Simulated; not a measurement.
# CaMg2Bi2, PBE: a self-consistent calculation at fixed positions

Program: an electronic-structure code (development build), plane waves with its own PAW datasets. The cell is strained, with displaced atoms. It was generated, and needn't be a real material.

## Input

Lengths are in Å, energies in eV and positions fractional. Keys for the starting density, mixing and convergence are left out.

```yaml
crystal:
  lattice:
    - [4.635361, -0.049584, -0.010652]
    - [-2.360621, 3.95486, 0.059163]
    - [-0.017254, 0.100695, 7.306157]
  atoms:
    - { symbol: Ca, position: [0.993635, 0.021299, 0.961376] }
    - { symbol: Mg, position: [0.358213, 0.719192, 0.611816] }
    - { symbol: Mg, position: [0.764831, 0.330998, 0.389299] }
    - { symbol: Bi, position: [0.383206, 0.721221, 0.220943] }
    - { symbol: Bi, position: [0.689966, 0.273847, 0.753935] }
kpoints:
  mp_grid: { grid: [5, 5, 3], shift: [0.5, 0.5, 0.5] }
magnetization:
  spin_polarized: false
scf:
  occupations: { method: fermi_dirac }
  lower_state_search: "off"
hamiltonian:
  pseudopotentials: { kind: paw }
  xc: pbe
basis:
  ecutwfc: 420
```

## Result

- Free energy: -30458.3641 eV per cell, -6091.6728 eV per atom (its zero depends on the PAW datasets)
- Energy extrapolated to zero smearing: -30458.3623 eV per cell
- Valence electrons: 60
- k-points at the start of the run: 38
- Spin: not polarised

Electrons near each atom are the smooth valence density's integral over a sphere (radii in Å: Ca 1.40, Mg 1.40, Bi 1.40). The spheres may overlap, only waves up to 11 Å⁻¹ are summed, and the values aren't ionic charges.

| Atom | Electrons |
|---|---|
| Ca 1 | 8.55 |
| Mg 2 | 9.14 |
| Mg 3 | 9.07 |
| Bi 4 | 13.10 |
| Bi 5 | 13.27 |

Long-wave Fourier components of the smooth valence density, as its integral over the cell times exp(-iG·r), in electrons:

| h k l | d, Å | Re | Im |
|---|---|---|---|
| 0 0 1 | 7.304 | -2.83 | 2.30 |
| 1 -1 0 | 4.030 | -20.0 | 7.69 |
| 1 0 0 | 3.955 | -8.78 | 4.67 |
| 0 1 0 | 3.928 | -1.94 | -0.14 |
| 0 0 2 | 3.652 | -10.2 | 0.06 |
| 1 -1 -1 | 3.555 | 7.49 | 0.80 |
| 1 -1 1 | 3.502 | 20.4 | -0.17 |
| 0 1 1 | 3.500 | 19.0 | 3.21 |
| 1 0 1 | 3.493 | 1.67 | -0.59 |
| 1 0 -1 | 3.463 | 13.9 | -3.23 |
| 0 1 -1 | 3.421 | 0.44 | -3.13 |
| 1 -1 -2 | 2.730 | 2.57 | -2.50 |
| 0 1 2 | 2.712 | 21.3 | 0.77 |
| 1 0 2 | 2.697 | -2.51 | 7.33 |

This state isn't known to be the ground state.
